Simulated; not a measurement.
# Pb2Rh2HgIn, a composed functional: a self-consistent calculation at fixed positions

Program: an electronic-structure code (development build), plane waves with its own PAW datasets. The cell is a stack of two films. It was generated, and needn't be a real material.

## Input

Lengths are in Å, energies in eV and positions fractional. Keys for the starting density, mixing and convergence are left out.

```yaml
crystal:
  lattice:
    - [3.447883, 0.00114, -0.003674]
    - [0.868143, -3.234908, -0.010868]
    - [-0.012699, 0.036851, 11.943247]
  atoms:
    - { symbol: Pb, position: [0.562675, 0.347636, 0.084948] }
    - { symbol: Pb, position: [0.48389, 0.471894, 0.361875] }
    - { symbol: Rh, position: [0.962412, 0.960157, 0.210477] }
    - { symbol: Rh, position: [0.035433, 0.007435, 0.523845] }
    - { symbol: Hg, position: [0.241038, 0.460578, 0.713162] }
    - { symbol: In, position: [0.557481, 0.741744, 0.876791] }
kpoints:
  mp_grid: { grid: [5, 6, 2], shift: [0.0, 0.5, 0.0] }
magnetization:
  spin_polarized: false
scf:
  occupations: { method: fermi_dirac, width: 0.0921 }
  lower_state_search: "off"
hamiltonian:
  pseudopotentials: { kind: paw }
  xc: { exchange: slater, correlation: lda }
basis:
  ecutwfc: 420
```

## Result

- Free energy: -54738.3109 eV per cell, -9123.0518 eV per atom (its zero depends on the PAW datasets)
- Energy extrapolated to zero smearing: -54738.2520 eV per cell
- Valence electrons: 95
- k-points at the start of the run: 30
- Spin: not polarised

Electrons near each atom are the smooth valence density's integral over a sphere (radii in Å: Pb 1.40, Rh 1.40, Hg 1.40, In 1.40). The spheres may overlap, only waves up to 11 Å⁻¹ are summed, and the values aren't ionic charges.

| Atom | Electrons |
|---|---|
| Pb 1 | 12.44 |
| Pb 2 | 12.11 |
| Rh 3 | 16.55 |
| Rh 4 | 15.91 |
| Hg 5 | 18.65 |
| In 6 | 11.58 |

Long-wave Fourier components of the smooth valence density, as its integral over the cell times exp(-iG·r), in electrons:

| h k l | d, Å | Re | Im |
|---|---|---|---|
| 0 0 1 | 11.943 | -4.93 | -2.95 |
| 0 0 2 | 5.971 | -10.6 | -7.15 |
| 0 0 3 | 3.981 | -9.30 | -4.07 |
| 1 0 0 | 3.330 | -0.16 | -8.07 |
| 0 1 0 | 3.235 | -3.40 | -0.93 |
| 1 0 -1 | 3.208 | -29.6 | 15.1 |
| 1 0 1 | 3.208 | -0.14 | 7.55 |
| 0 1 -1 | 3.127 | -0.66 | 16.1 |
| 0 1 1 | 3.118 | -8.55 | -10.3 |
| 0 0 4 | 2.986 | 3.70 | 4.56 |
| 1 0 -2 | 2.909 | 2.25 | 24.3 |
| 1 0 2 | 2.908 | -6.39 | -8.26 |
| 0 1 -2 | 2.852 | 21.8 | 3.86 |
| 0 1 2 | 2.837 | -0.72 | -8.71 |

This state isn't known to be the ground state.
